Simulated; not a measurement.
# Gd3Pd3Mn3, PBE: a self-consistent calculation at fixed positions

Program: an electronic-structure code (development build), plane waves with its own PAW datasets. The cell is a known structure type with other elements put in, then strained and with its atoms displaced. It was generated, and needn't be a real material.

## Input

Lengths are in Å, energies in eV and positions fractional. Keys for the starting density, mixing and convergence are left out.

```yaml
crystal:
  lattice:
    - [3.500939, 6.033954, -0.046849]
    - [-3.615694, 6.100208, -0.127961]
    - [0.041913, -0.052151, 3.68879]
  atoms:
    - { symbol: Gd, position: [0.563885, 0.397109, 0.014613] }
    - { symbol: Gd, position: [0.421517, 0.015636, 0.008825] }
    - { symbol: Gd, position: [0.997648, 0.593808, 0.026833] }
    - { symbol: Pd, position: [0.995382, 0.985045, 0.967588] }
    - { symbol: Pd, position: [0.677421, 0.673598, 0.458388] }
    - { symbol: Pd, position: [0.330895, 0.346156, 0.490813] }
    - { symbol: Mn, position: [0.21814, 0.74345, 0.483294] }
    - { symbol: Mn, position: [0.74821, 0.989063, 0.521472] }
    - { symbol: Mn, position: [0.009399, 0.257616, 0.475248] }
kpoints:
  mp_grid: { grid: [3, 3, 5], shift: [0.5, 0.5, 0.5] }
magnetization:
  spin_polarized: false
scf:
  occupations: { method: fermi_dirac }
  lower_state_search: "off"
hamiltonian:
  pseudopotentials: { kind: paw }
  xc: pbe
basis:
  ecutwfc: 420
```

## Result

- Free energy: -60588.8775 eV per cell, -6732.0975 eV per atom (its zero depends on the PAW datasets)
- Energy extrapolated to zero smearing: -60587.6640 eV per cell
- Valence electrons: 153
- k-points at the start of the run: 23
- Spin: not polarised

Electrons near each atom are the smooth valence density's integral over a sphere (radii in Å: Gd 1.40, Pd 1.40, Mn 1.40). The spheres may overlap, only waves up to 11 Å⁻¹ are summed, and the values aren't ionic charges.

| Atom | Electrons |
|---|---|
| Gd 1 | 16.10 |
| Gd 2 | 16.05 |
| Gd 3 | 16.18 |
| Pd 4 | 17.56 |
| Pd 5 | 17.51 |
| Pd 6 | 17.73 |
| Mn 7 | 14.55 |
| Mn 8 | 14.64 |
| Mn 9 | 14.33 |

Long-wave Fourier components of the smooth valence density, as its integral over the cell times exp(-iG·r), in electrons:

| h k l | d, Å | Re | Im |
|---|---|---|---|
| 0 1 0 | 6.186 | 1.99 | 1.26 |
| 1 0 0 | 6.088 | 4.93 | -0.71 |
| 1 1 0 | 6.064 | -2.29 | 12.9 |
| 0 0 1 | 3.687 | -11.2 | -6.91 |
| 1 -1 0 | 3.557 | 14.7 | -2.84 |
| 1 2 0 | 3.543 | 8.09 | -0.95 |
| 2 1 0 | 3.488 | 15.8 | -6.12 |
| 0 1 -1 | 3.215 | 5.96 | -9.53 |
| 1 1 -1 | 3.191 | 11.2 | -2.98 |
| 1 0 1 | 3.161 | 1.01 | 1.94 |
| 1 0 -1 | 3.147 | 1.80 | -1.79 |
| 0 1 1 | 3.121 | 9.19 | 5.77 |
| 1 1 1 | 3.112 | 3.01 | 6.37 |
| 0 2 0 | 3.093 | 7.69 | 3.45 |

This state isn't known to be the ground state.
